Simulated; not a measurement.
# S2KW, a composed functional: a self-consistent calculation at fixed positions

Program: an electronic-structure code (development build), plane waves with its own PAW datasets. The cell is a known structure type with other elements put in, at an estimated volume. It was generated, and needn't be a real material.

## Input

Lengths are in Å, energies in eV and positions fractional. Keys for the starting density, mixing and convergence are left out.

```yaml
crystal:
  lattice:
    - [3.697393, 0.0, 0.0]
    - [-1.848696, 3.202036, 0.0]
    - [0.0, -2.134687, 7.208107]
  atoms:
    - { symbol: S, position: [0.276, 0.552, 0.828] }
    - { symbol: S, position: [0.724, 0.448, 0.172] }
    - { symbol: K, position: [0.5, 0.0, 0.5] }
    - { symbol: W, position: [0.0, 0.0, 0.0] }
kpoints:
  mp_grid: { grid: [6, 6, 3], shift: [0.0, 0.0, 0.0] }
magnetization:
  spin_polarized: false
scf:
  occupations: { method: fermi_dirac }
  lower_state_search: "off"
hamiltonian:
  pseudopotentials: { kind: paw }
  xc: { exchange: rpbe, correlation: vwn5 }
basis:
  ecutwfc: 420
```

## Result

- Free energy: -13893.8291 eV per cell, -3473.4573 eV per atom (its zero depends on the PAW datasets)
- Energy extrapolated to zero smearing: -13893.7661 eV per cell
- Valence electrons: 35
- k-points at the start of the run: 34
- Spin: not polarised

Electrons near each atom are the smooth valence density's integral over a sphere (radii in Å: S 1.32, K 1.40, W 1.40). The spheres may overlap, only waves up to 11 Å⁻¹ are summed, and the values aren't ionic charges.

| Atom | Electrons |
|---|---|
| S 1 | 5.62 |
| S 2 | 5.62 |
| K 3 | 7.87 |
| W 4 | 12.44 |

Long-wave Fourier components of the smooth valence density, as its integral over the cell times exp(-iG·r), in electrons:

| h k l | d, Å | Re | Im |
|---|---|---|---|
| 0 0 1 | 7.208 | 9.45 | 0.00 |
| 0 0 2 | 3.604 | 10.5 | 0.00 |
| 1 0 0 | 3.167 | 1.57 | 0.00 |
| 1 -1 0 | 3.167 | 1.57 | 0.00 |
| 0 1 -1 | 3.167 | 1.57 | 0.00 |
| 1 0 -1 | 3.070 | 7.39 | 0.00 |
| 1 -1 1 | 3.070 | 7.39 | 0.00 |
| 0 1 0 | 3.070 | 7.39 | 0.00 |
| 1 0 1 | 2.755 | 15.0 | 0.00 |
| 1 -1 -1 | 2.755 | 15.0 | 0.00 |
| 0 1 -2 | 2.755 | 15.0 | 0.00 |
| 1 -1 2 | 2.574 | -1.12 | 0.00 |
| 1 0 -2 | 2.574 | -1.12 | 0.00 |
| 0 1 1 | 2.574 | -1.12 | 0.00 |

This state isn't known to be the ground state.
